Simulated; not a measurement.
# P8Pa6, a composed functional: a self-consistent calculation at fixed positions

Program: an electronic-structure code (development build), plane waves with its own PAW datasets. The cell is strained, with displaced atoms. It was generated, and needn't be a real material.

## Input

Lengths are in Å, energies in eV and positions fractional. Keys for the starting density, mixing and convergence are left out.

```yaml
crystal:
  lattice:
    - [-4.166491, 4.133861, 4.143671]
    - [4.080149, -4.153866, 4.077334]
    - [4.112343, 4.099718, -4.163677]
  atoms:
    - { symbol: P, position: [0.188602, 0.200191, 0.201336] }
    - { symbol: P, position: [0.84031, 0.52884, 0.000421] }
    - { symbol: P, position: [0.526791, 0.021506, 0.376444] }
    - { symbol: P, position: [0.990254, 0.842315, 0.519513] }
    - { symbol: P, position: [0.293405, 0.467519, 0.968057] }
    - { symbol: P, position: [0.628189, 0.652391, 0.669989] }
    - { symbol: P, position: [0.980061, 0.317291, 0.502686] }
    - { symbol: P, position: [0.498399, 0.019902, 0.823287] }
    - { symbol: Pa, position: [0.242869, 0.632905, 0.369654] }
    - { symbol: Pa, position: [0.36533, 0.227627, 0.583843] }
    - { symbol: Pa, position: [0.793526, 0.899225, 0.164629] }
    - { symbol: Pa, position: [0.158009, 0.750669, 0.86509] }
    - { symbol: Pa, position: [0.615844, 0.376109, 0.227156] }
    - { symbol: Pa, position: [0.871685, 0.135168, 0.721655] }
kpoints:
  mp_grid: { grid: [3, 3, 3], shift: [0.0, 0.5, 0.0] }
magnetization:
  spin_polarized: false
scf:
  occupations: { method: gaussian, width: 0.0544 }
  lower_state_search: "off"
hamiltonian:
  pseudopotentials: { kind: paw }
  xc: { exchange: r2scan, correlation: pbesol }
basis:
  ecutwfc: 500
```

## Result

- Free energy: -88148.8228 eV per cell, -6296.3445 eV per atom (its zero depends on the PAW datasets)
- Energy extrapolated to zero smearing: -88148.8092 eV per cell
- Valence electrons: 118
- k-points at the start of the run: 14
- Spin: not polarised

Electrons near each atom are the smooth valence density's integral over a sphere (radii in Å: P 1.39, Pa 1.40). The spheres may overlap, only waves up to 11 Å⁻¹ are summed, and the values aren't ionic charges.

| Atom | Electrons |
|---|---|
| P 1 | 5.04 |
| P 2 | 4.86 |
| P 3 | 5.17 |
| P 4 | 5.03 |
| P 5 | 4.95 |
| P 6 | 4.76 |
| P 7 | 5.16 |
| P 8 | 4.93 |
| Pa 9 | 9.75 |
| Pa 10 | 9.94 |
| Pa 11 | 9.81 |
| Pa 12 | 9.72 |
| Pa 13 | 9.71 |
| Pa 14 | 9.99 |

Long-wave Fourier components of the smooth valence density, as the integral over the cell of the density times exp(-iG·r), in electrons:

| h k l | d, Å | Re | Im |
|---|---|---|---|
| 1 0 -1 | 5.864 | -1.51 | 0.26 |
| 1 -1 0 | 5.845 | -1.21 | 0.00 |
| 0 1 -1 | 5.832 | -4.33 | 1.84 |
| 1 0 0 | 5.802 | 1.23 | -2.20 |
| 0 0 1 | 5.768 | -5.84 | -1.51 |
| 0 1 0 | 5.742 | 1.81 | -3.01 |
| 1 -1 1 | 4.117 | -2.32 | -6.39 |
| 1 1 -1 | 4.110 | -3.51 | -0.62 |
| 1 -1 -1 | 4.095 | 0.43 | 2.67 |
| 2 -1 -1 | 3.385 | -0.52 | 13.5 |
| 2 0 -1 | 3.380 | 0.29 | -12.0 |
| 2 -1 0 | 3.378 | -3.63 | 16.0 |
| 1 1 -2 | 3.377 | -7.13 | -7.11 |
| 1 -2 1 | 3.366 | -1.62 | -13.0 |

This state isn't known to be the ground state.
